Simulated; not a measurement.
# O6W2, PBE: a self-consistent calculation at fixed positions

Program: an electronic-structure code (development build), plane waves with its own PAW datasets. The cell matches entry 1521534 of the Crystallography Open Database, at 1.000 times its volume per atom.

## Input

Lengths are in Å, energies in eV and positions fractional. Keys for the starting density, mixing and convergence are left out.

```yaml
crystal:
  lattice:
    - [5.558, 0.0, 0.0]
    - [0.0, 5.558, 0.0]
    - [0.0, 0.0, 3.745]
  atoms:
    - { symbol: O, position: [0.25, 0.25, 0.478] }
    - { symbol: O, position: [0.75, 0.75, 0.522] }
    - { symbol: W, position: [0.25, 0.25, 0.9271] }
    - { symbol: W, position: [0.75, 0.75, 0.0729] }
    - { symbol: O, position: [0.0, 0.0, 0.0] }
    - { symbol: O, position: [0.5, 0.0, 0.0] }
    - { symbol: O, position: [0.5, 0.5, 0.0] }
    - { symbol: O, position: [0.0, 0.5, 0.0] }
kpoints:
  mp_grid: { grid: [3, 3, 5], shift: [0.0, 0.0, 0.0] }
magnetization:
  spin_polarized: false
scf:
  occupations: { method: fermi_dirac, width: 0.0214 }
  lower_state_search: "off"
hamiltonian:
  pseudopotentials: { kind: paw }
  xc: pbe
basis:
  ecutwfc: 420
```

## Result

- Free energy: -24175.5807 eV per cell, -3021.9476 eV per atom (its zero depends on the PAW datasets)
- Energy extrapolated to zero smearing: -24175.5807 eV per cell
- Valence electrons: 64
- k-points at the start of the run: 9
- Spin: not polarised

Electrons near each atom are the smooth valence density's integral over a sphere (radii in Å: O 0.95, W 1.40). The spheres may overlap, only waves up to 11 Å⁻¹ are summed, and the values aren't ionic charges.

| Atom | Electrons |
|---|---|
| O 1 | 5.92 |
| O 2 | 5.92 |
| W 3 | 13.44 |
| W 4 | 13.44 |
| O 5 | 5.70 |
| O 6 | 5.70 |
| O 7 | 5.70 |
| O 8 | 5.70 |

Long-wave Fourier components of the smooth valence density, as its integral over the cell times exp(-iG·r), in electrons:

| h k l | d, Å | Re | Im |
|---|---|---|---|
| 1 1 0 | 3.930 | -28.0 | 0.00 |
| 1 -1 0 | 3.930 | 28.0 | 0.00 |
| 0 0 1 | 3.745 | 25.7 | 0.00 |
| 0 1 1 | 3.106 | 5.31 | 0.00 |
| 0 1 -1 | 3.106 | -5.31 | 0.00 |
| 1 0 1 | 3.106 | 5.31 | 0.00 |
| 1 0 -1 | 3.106 | -5.31 | 0.00 |
| 0 2 0 | 2.779 | -4.46 | 0.00 |
| 2 0 0 | 2.779 | -4.46 | 0.00 |
| 1 1 1 | 2.711 | -3.00 | 0.00 |
| 1 1 -1 | 2.711 | -3.00 | 0.00 |
| 1 -1 1 | 2.711 | 3.00 | 0.00 |
| 1 -1 -1 | 2.711 | 3.00 | 0.00 |
| 0 2 1 | 2.232 | 12.1 | 0.00 |

This state isn't known to be the ground state.
